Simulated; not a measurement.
# SbSe4Na3P, r2SCANh: a self-consistent calculation at fixed positions

Program: an electronic-structure code (development build), plane waves with its own PAW datasets. The cell is a crystal's, with a point defect. It was generated, and needn't be a real material.

## Input

Lengths are in Å, energies in eV and positions fractional. Keys for the starting density, mixing and convergence are left out.

```yaml
crystal:
  lattice:
    - [-3.759681, 3.705589, 3.764948]
    - [3.760465, -3.723321, 3.783463]
    - [3.796216, 3.759856, -3.782679]
  atoms:
    - { symbol: Sb, position: [0.040343, 0.989583, 0.024538] }
    - { symbol: Se, position: [0.376332, 0.384017, 0.379604] }
    - { symbol: Se, position: [0.620166, 0.978346, 0.012791] }
    - { symbol: Se, position: [0.015479, 0.996141, 0.620016] }
    - { symbol: Se, position: [0.021024, 0.655206, 0.985371] }
    - { symbol: Na, position: [0.998024, 0.544103, 0.537093] }
    - { symbol: Na, position: [0.47415, 0.989156, 0.491344] }
    - { symbol: Na, position: [0.518219, 0.516254, 0.006215] }
    - { symbol: P, position: [0.978091, 0.344278, 0.089738] }
kpoints:
  mp_grid: { grid: [2, 2, 2], shift: [0, 0, 0] }
magnetization:
  spin_polarized: false
scf:
  occupations: { method: fermi_dirac, width: 0.0124 }
hamiltonian:
  pseudopotentials: { kind: paw }
  xc: r2scanh
basis:
  ecutwfc: 500
```

## Result

The hybrid ran on the mesh above. Its free energy and density were then corrected to a 4×4×4 mesh, by adding the change that an r2SCAN run showed between the two meshes.

- Free energy: -33634.6490 eV per cell, -3737.1832 eV per atom (its zero depends on the PAW datasets)
- Valence electrons: 111
- k-points at the start of the run: 8
- Spin: not polarised

Electrons near each atom are the smooth valence density's integral over a sphere (radii in Å: Sb 1.40, Se 1.40, Na 1.40, P 1.39). The spheres may overlap, only waves up to 11 Å⁻¹ are summed, and the values aren't ionic charges.

| Atom | Electrons |
|---|---|
| Sb 1 | 13.76 |
| Se 2 | 15.17 |
| Se 3 | 15.06 |
| Se 4 | 15.04 |
| Se 5 | 15.72 |
| Na 6 | 8.33 |
| Na 7 | 8.18 |
| Na 8 | 8.20 |
| P 9 | 4.74 |

Long-wave Fourier components of the smooth valence density, as its integral over the cell times exp(-iG·r), in electrons:

| h k l | d, Å | Re | Im |
|---|---|---|---|
| 0 1 0 | 5.341 | 12.4 | 5.81 |
| 1 0 -1 | 5.340 | 12.6 | -2.03 |
| 0 0 1 | 5.337 | 14.8 | -2.50 |
| 0 1 -1 | 5.320 | 14.9 | 3.97 |
| 1 0 0 | 5.295 | 15.4 | -6.23 |
| 1 -1 0 | 5.285 | 11.5 | -4.77 |
| 1 -1 -1 | 3.778 | -8.67 | 4.27 |
| 1 1 -1 | 3.774 | -2.01 | -1.65 |
| 1 -1 1 | 3.733 | -0.67 | 0.00 |
| 1 0 -2 | 3.090 | -2.94 | 26.4 |
| 1 1 -2 | 3.086 | 3.10 | 23.3 |
| 0 1 1 | 3.086 | -3.47 | 23.1 |
| 1 1 0 | 3.077 | -0.88 | 22.1 |
| 0 2 -1 | 3.076 | -10.3 | -17.2 |

This state isn't known to be the ground state.
